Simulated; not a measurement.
# Hf4Si4Pd4, r2SCAN: a self-consistent calculation at fixed positions

Program: an electronic-structure code (development build), plane waves with its own PAW datasets. The cell is a crystal's, with a point defect. It was generated, and needn't be a real material.

## Input

Lengths are in Å, energies in eV and positions fractional. Keys for the starting density, mixing and convergence are left out.

```yaml
crystal:
  lattice:
    - [6.420144, 0.039166, -0.145263]
    - [0.023094, 3.999241, 0.037359]
    - [-0.167263, 0.072954, 7.318536]
  atoms:
    - { symbol: Hf, position: [0.035846, 0.235025, 0.181671] }
    - { symbol: Hf, position: [0.487233, 0.756339, 0.688095] }
    - { symbol: Hf, position: [0.536769, 0.259396, 0.317825] }
    - { symbol: Hf, position: [0.984225, 0.77557, 0.820817] }
    - { symbol: Si, position: [0.768478, 0.262636, 0.634069] }
    - { symbol: Si, position: [0.734658, 0.7633, 0.145492] }
    - { symbol: Si, position: [0.26257, 0.258165, 0.866622] }
    - { symbol: Pd, position: [0.228524, 0.727086, 0.367437] }
    - { symbol: Si, position: [0.154888, 0.244574, 0.552317] }
    - { symbol: Pd, position: [0.344124, 0.755632, 0.063987] }
    - { symbol: Pd, position: [0.645005, 0.227955, 0.950896] }
    - { symbol: Pd, position: [0.858218, 0.759538, 0.44223] }
kpoints:
  mp_grid: { grid: [3, 5, 3], shift: [0.0, 0.0, 0.0] }
magnetization:
  spin_polarized: false
scf:
  occupations: { method: tetrahedron }
  lower_state_search: "off"
hamiltonian:
  pseudopotentials: { kind: paw }
  xc: r2scan
basis:
  ecutwfc: 500
```

## Result

- Free energy: -93439.4290 eV per cell, -7786.6191 eV per atom (its zero depends on the PAW datasets)
- Valence electrons: 192
- k-points at the start of the run: 23
- Spin: not polarised

Electrons near each atom are the smooth valence density's integral over a sphere (radii in Å: Hf 1.40, Si 1.40, Pd 1.40). The spheres may overlap, only waves up to 11 Å⁻¹ are summed, and the values aren't ionic charges.

| Atom | Electrons |
|---|---|
| Hf 1 | 24.07 |
| Hf 2 | 23.99 |
| Hf 3 | 24.05 |
| Hf 4 | 24.06 |
| Si 5 | 3.83 |
| Si 6 | 3.98 |
| Si 7 | 3.88 |
| Pd 8 | 17.97 |
| Si 9 | 3.67 |
| Pd 10 | 17.77 |
| Pd 11 | 17.70 |
| Pd 12 | 17.80 |

Long-wave Fourier components of the smooth valence density, as the integral over the cell of the density times exp(-iG·r), in electrons:

| h k l | d, Å | Re | Im |
|---|---|---|---|
| 0 0 1 | 7.312 | 4.66 | -16.2 |
| 1 0 0 | 6.415 | -5.10 | -3.00 |
| 1 0 -1 | 4.935 | 19.9 | 0.73 |
| 1 0 1 | 4.717 | -6.13 | -7.60 |
| 0 1 0 | 3.998 | 6.03 | 23.8 |
| 0 0 2 | 3.656 | -22.4 | 18.9 |
| 0 1 1 | 3.538 | -37.0 | -13.7 |
| 0 1 -1 | 3.479 | 46.7 | -21.8 |
| 1 1 0 | 3.413 | 24.3 | 12.2 |
| 1 -1 0 | 3.374 | -16.2 | -6.02 |
| 1 0 -2 | 3.240 | 9.40 | 0.92 |
| 2 0 0 | 3.207 | 41.7 | -2.29 |
| 1 0 2 | 3.116 | -15.5 | 14.4 |
| 1 -1 -1 | 3.112 | -13.1 | 0.77 |

This state isn't known to be the ground state.
